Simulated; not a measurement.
# F6Br2, r2SCAN: a self-consistent calculation at fixed positions

Program: an electronic-structure code (development build), plane waves with its own PAW datasets. The cell is strained, with displaced atoms. It was generated, and needn't be a real material.

## Input

Lengths are in Å, energies in eV and positions fractional. Keys for the starting density, mixing and convergence are left out.

```yaml
crystal:
  lattice:
    - [2.550558, 3.418678, -0.036093]
    - [2.651782, -3.492327, 0.079468]
    - [-0.054057, 0.104788, -7.008897]
  atoms:
    - { symbol: F, position: [0.114276, 0.874901, 0.028737] }
    - { symbol: F, position: [0.870308, 0.116197, 0.522114] }
    - { symbol: F, position: [0.563076, 0.433362, 0.787172] }
    - { symbol: F, position: [0.429666, 0.534523, 0.281484] }
    - { symbol: F, position: [0.242507, 0.759189, 0.695752] }
    - { symbol: F, position: [0.754321, 0.24339, 0.191308] }
    - { symbol: Br, position: [0.336326, 0.655131, 0.927116] }
    - { symbol: Br, position: [0.65352, 0.346203, 0.436599] }
kpoints:
  mp_grid: { grid: [5, 4, 3], shift: [0.5, 0.0, 0.5] }
magnetization:
  spin_polarized: false
scf:
  occupations: { method: gaussian, width: 0.0105 }
  lower_state_search: "off"
hamiltonian:
  pseudopotentials: { kind: paw }
  xc: r2scan
basis:
  ecutwfc: 500
```

## Result

- Free energy: -10433.1092 eV per cell, -1304.1387 eV per atom (its zero depends on the PAW datasets)
- Energy extrapolated to zero smearing: -10433.1092 eV per cell
- Valence electrons: 56
- k-points at the start of the run: 31
- Spin: not polarised

Electrons near each atom are the smooth valence density's integral over a sphere (radii in Å: F 0.96, Br 1.40). The spheres may overlap, only waves up to 11 Å⁻¹ are summed, and the values aren't ionic charges.

| Atom | Electrons |
|---|---|
| F 1 | 6.81 |
| F 2 | 6.80 |
| F 3 | 6.76 |
| F 4 | 6.75 |
| F 5 | 6.69 |
| F 6 | 6.66 |
| Br 7 | 7.44 |
| Br 8 | 7.22 |

Long-wave Fourier components of the smooth valence density, as its integral over the cell times exp(-iG·r), in electrons:

| h k l | d, Å | Re | Im |
|---|---|---|---|
| 0 0 1 | 7.005 | 0.24 | 0.01 |
| 0 1 0 | 4.212 | -6.67 | -0.95 |
| 1 0 0 | 4.099 | -6.20 | 0.05 |
| 0 1 -1 | 3.661 | 8.10 | 7.94 |
| 0 1 1 | 3.561 | -8.59 | 8.26 |
| 1 0 1 | 3.548 | 7.52 | -8.09 |
| 1 0 -1 | 3.528 | -6.84 | -7.62 |
| 0 0 2 | 3.503 | -3.98 | -1.37 |
| 1 -1 0 | 3.453 | -4.72 | -0.96 |
| 1 -1 1 | 3.137 | 4.25 | -8.18 |
| 1 -1 -1 | 3.060 | -4.38 | -6.58 |
| 0 1 -2 | 2.736 | 13.4 | 9.18 |
| 1 0 2 | 2.671 | 13.8 | -7.08 |
| 1 0 -2 | 2.654 | 13.3 | 8.96 |

This state isn't known to be the ground state.
